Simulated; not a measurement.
# CoHf, a composed functional: a self-consistent calculation at fixed positions

Program: an electronic-structure code (development build), plane waves with its own PAW datasets. The cell is a known structure type with other elements put in, at an estimated volume. It was generated, and needn't be a real material.

## Input

Lengths are in Å, energies in eV and positions fractional. Keys for the starting density, mixing and convergence are left out.

```yaml
crystal:
  lattice:
    - [3.09642146, 1.80226059, 0.0]
    - [3.09642146, -1.80226059, 0.0]
    - [-0.99931895, -1.80226059, -2.93461831]
  atoms:
    - { symbol: Co, position: [0.0, 0.0, 0.0], spin: 3.0 }
    - { symbol: Hf, position: [0.0, 0.5, 0.5], spin: 0.0 }
kpoints:
  mp_grid: { grid: [4, 4, 4], shift: [0, 0, 0] }
magnetization:
  spin_polarized: true
scf:
  occupations: { method: fermi_dirac }
hamiltonian:
  pseudopotentials: { kind: paw }
  xc: { preset: r2scan0, exx: 0.063 }
basis:
  ecutwfc: 500
```

## Result

The hybrid ran on the mesh above. Its free energy and density were then corrected to a 7×6×6 mesh, by adding the change that an r2SCAN run showed between the two meshes.

- Free energy: -20862.1948 eV per cell, -10431.0974 eV per atom (its zero depends on the PAW datasets)
- Valence electrons: 43
- k-points at the start of the run: 24
- Spin: collinear, with every site's spin moment under 0.01 μB

Electrons near each atom are the smooth valence density's integral over a sphere (radii in Å: Co 1.39, Hf 1.40). The spheres may overlap, only waves up to 11 Å⁻¹ are summed, and the values aren't ionic charges.

| Atom | Electrons |
|---|---|
| Co 1 | 17.08 |
| Hf 2 | 24.14 |

Long-wave Fourier components of the smooth valence density, as the integral over the cell of the density times exp(-iG·r), in electrons:

| h k l | d, Å | Re | Im |
|---|---|---|---|
| 0 0 1 | 2.935 | -4.58 | 0.00 |
| 1 0 -1 | 2.932 | -4.57 | 0.00 |
| 0 1 0 | 2.932 | -4.57 | 0.00 |
| 1 1 0 | 2.931 | -4.57 | 0.00 |
| 0 1 1 | 2.550 | 26.9 | 0.00 |
| 1 0 0 | 2.550 | 26.9 | 0.00 |
| 1 1 -1 | 2.519 | 26.7 | 0.00 |
| 1 1 1 | 1.804 | 19.4 | 0.00 |
| 1 -1 -1 | 1.802 | 19.4 | 0.00 |
| 0 1 -1 | 1.793 | 19.2 | 0.00 |
| 1 0 -2 | 1.793 | 19.2 | 0.00 |
| 1 2 0 | 1.791 | 19.2 | 0.00 |
| 2 1 -1 | 1.791 | 19.2 | 0.00 |
| 1 0 1 | 1.537 | -0.93 | 0.00 |

This state isn't known to be the ground state.
